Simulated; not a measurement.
# Ge2Zn2P4, r2SCAN: a self-consistent calculation at fixed positions

Program: an electronic-structure code (development build), plane waves with its own PAW datasets. The cell is strained, with displaced atoms. It was generated, and needn't be a real material.

## Input

Lengths are in Å, energies in eV and positions fractional. Keys for the starting density, mixing and convergence are left out.

```yaml
crystal:
  lattice:
    - [0.119196, 5.480091, 0.06835]
    - [5.283232, 0.119196, -0.06388]
    - [2.764158, 2.732295, -5.242337]
  atoms:
    - { symbol: Ge, position: [0.503906, 0.540364, 0.998892] }
    - { symbol: Ge, position: [0.254531, 0.728716, 0.493387] }
    - { symbol: Zn, position: [0.007813, 0.021548, 0.955333] }
    - { symbol: Zn, position: [0.744771, 0.242131, 0.535221] }
    - { symbol: P, position: [0.37582, 0.429887, 0.737056] }
    - { symbol: P, position: [0.565414, 0.083977, 0.298395] }
    - { symbol: P, position: [0.834015, 0.877252, 0.763277] }
    - { symbol: P, position: [0.122584, 0.659295, 0.258682] }
kpoints:
  mp_grid: { grid: [4, 4, 4], shift: [0.5, 0.0, 0.5] }
magnetization:
  spin_polarized: false
scf:
  occupations: { method: methfessel_paxton, width: 0.0334 }
  lower_state_search: "off"
hamiltonian:
  pseudopotentials: { kind: paw }
  xc: r2scan
basis:
  ecutwfc: 500
```

## Result

- Free energy: -18292.9443 eV per cell, -2286.6180 eV per atom (its zero depends on the PAW datasets)
- Energy extrapolated to zero smearing: -18292.9443 eV per cell
- Valence electrons: 72
- k-points at the start of the run: 32
- Spin: not polarised

Electrons near each atom are the smooth valence density's integral over a sphere (radii in Å: Ge 1.40, Zn 1.40, P 1.39). The spheres may overlap, only waves up to 11 Å⁻¹ are summed, and the values aren't ionic charges.

| Atom | Electrons |
|---|---|
| Ge 1 | 13.35 |
| Ge 2 | 13.86 |
| Zn 3 | 11.47 |
| Zn 4 | 11.71 |
| P 5 | 5.02 |
| P 6 | 4.75 |
| P 7 | 5.20 |
| P 8 | 4.86 |

Long-wave Fourier components of the smooth valence density, as the integral over the cell of the density times exp(-iG·r), in electrons:

| h k l | d, Å | Re | Im |
|---|---|---|---|
| 0 0 1 | 5.242 | -1.43 | 4.87 |
| 1 0 0 | 4.906 | -3.63 | -2.23 |
| 1 0 1 | 4.802 | -4.32 | 4.27 |
| 0 1 1 | 4.762 | 2.48 | 1.90 |
| 0 1 0 | 4.668 | -1.75 | 4.98 |
| 1 1 1 | 3.888 | -0.39 | -1.80 |
| 1 -1 0 | 3.718 | -0.32 | 5.81 |
| 1 1 0 | 3.123 | 35.7 | 4.86 |
| 1 1 2 | 3.122 | 34.5 | -8.48 |
| 1 -1 -1 | 3.084 | 38.4 | -6.99 |
| 1 -1 1 | 2.983 | 33.9 | 9.06 |
| 1 0 -1 | 2.981 | 2.68 | -0.78 |
| 0 1 2 | 2.948 | -6.90 | 7.29 |
| 1 0 2 | 2.911 | 1.32 | 2.31 |

This state isn't known to be the ground state.
